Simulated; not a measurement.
# P4La4Nd4, PBE: a self-consistent calculation at fixed positions

Program: an electronic-structure code (development build), plane waves with its own PAW datasets. The cell is a known structure type with other elements put in, at an estimated volume. It was generated, and needn't be a real material.

## Input

Lengths are in Å, energies in eV and positions fractional. Keys for the starting density, mixing and convergence are left out.

```yaml
crystal:
  lattice:
    - [2.30954573, 4.00025495, 0.0]
    - [-2.30954573, 4.00025495, 8.6221648]
    - [4.61909146, 0.0, 8.6221648]
  atoms:
    - { symbol: P, position: [0.375, 0.2917, 0.9583], spin: 0.0 }
    - { symbol: P, position: [0.875, 0.7917, 0.4583], spin: 0.0 }
    - { symbol: P, position: [0.12495, 0.20835, 0.54165], spin: 0.0 }
    - { symbol: P, position: [0.62495, 0.70835, 0.04165], spin: 0.0 }
    - { symbol: La, position: [0.0, 0.0, 0.0], spin: 0.0 }
    - { symbol: La, position: [0.5, 0.5, 0.5], spin: 0.0 }
    - { symbol: La, position: [0.25, 0.75, 0.75], spin: 0.0 }
    - { symbol: La, position: [0.75, 0.25, 0.25], spin: 0.0 }
    - { symbol: Nd, position: [0.125, 0.5417, 0.2083], spin: 3.0 }
    - { symbol: Nd, position: [0.625, 0.0417, 0.7083], spin: 3.0 }
    - { symbol: Nd, position: [0.37495, 0.95835, 0.29165], spin: 3.0 }
    - { symbol: Nd, position: [0.87495, 0.45835, 0.79165], spin: 3.0 }
kpoints:
  mp_grid: { grid: [4, 3, 3], shift: [0.0, 0.5, 0.5] }
magnetization:
  spin_polarized: true
scf:
  occupations: { method: fermi_dirac }
hamiltonian:
  pseudopotentials: { kind: paw }
  xc: pbe
basis:
  ecutwfc: 420
```

## Result

- Free energy: -57354.1215 eV per cell, -4779.5101 eV per atom (its zero depends on the PAW datasets)
- Energy extrapolated to zero smearing: -57353.7500 eV per cell
- Valence electrons: 120
- k-points at the start of the run: 19
- Spin: collinear
- Total spin moment of the cell: about 19.2 μB

Electrons near each atom are the smooth valence density's integral over a sphere (radii in Å: P 1.39, La 1.40, Nd 1.40). The spheres may overlap, only waves up to 11 Å⁻¹ are summed, and the values aren't ionic charges. The spin moments are the program's own, from other spheres that don't overlap.

| Atom | Electrons | Spin moment, μB |
|---|---|---|
| P 1 | 4.63 | -0.03 |
| P 2 | 4.63 | -0.03 |
| P 3 | 4.63 | -0.03 |
| P 4 | 4.63 | -0.03 |
| La 5 | 8.28 | 0.48 |
| La 6 | 8.28 | 0.48 |
| La 7 | 8.27 | 0.48 |
| La 8 | 8.27 | 0.48 |
| Nd 9 | 11.87 | 3.37 |
| Nd 10 | 11.87 | 3.37 |
| Nd 11 | 11.87 | 3.37 |
| Nd 12 | 11.87 | 3.37 |

Long-wave Fourier components of the smooth valence density, as its integral over the cell times exp(-iG·r), in electrons:

| h k l | d, Å | Re | Im |
|---|---|---|---|
| 0 2 2 | 4.311 | -24.7 | 0.00 |
| 1 1 0 | 4.000 | 0.20 | 0.00 |
| 0 1 -1 | 4.000 | 0.18 | 0.01 |
| 1 0 1 | 4.000 | 0.18 | -0.01 |
| 1 0 -1 | 3.629 | 19.2 | 0.00 |
| 1 2 1 | 3.629 | -19.2 | 0.00 |
| 0 0 2 | 3.629 | -19.2 | -0.01 |
| 0 2 0 | 3.629 | 19.2 | -0.01 |
| 1 -1 0 | 3.629 | -19.2 | -0.01 |
| 1 1 2 | 3.629 | 19.2 | 0.01 |
| 1 -1 -2 | 2.932 | 31.5 | 0.00 |
| 1 3 2 | 2.932 | 31.5 | 0.00 |
| 0 1 3 | 2.932 | 31.5 | 0.00 |
| 0 3 1 | 2.932 | 31.5 | 0.00 |

This state isn't known to be the ground state. An open f shell has many self-consistent states, and a run often ends in a higher one.
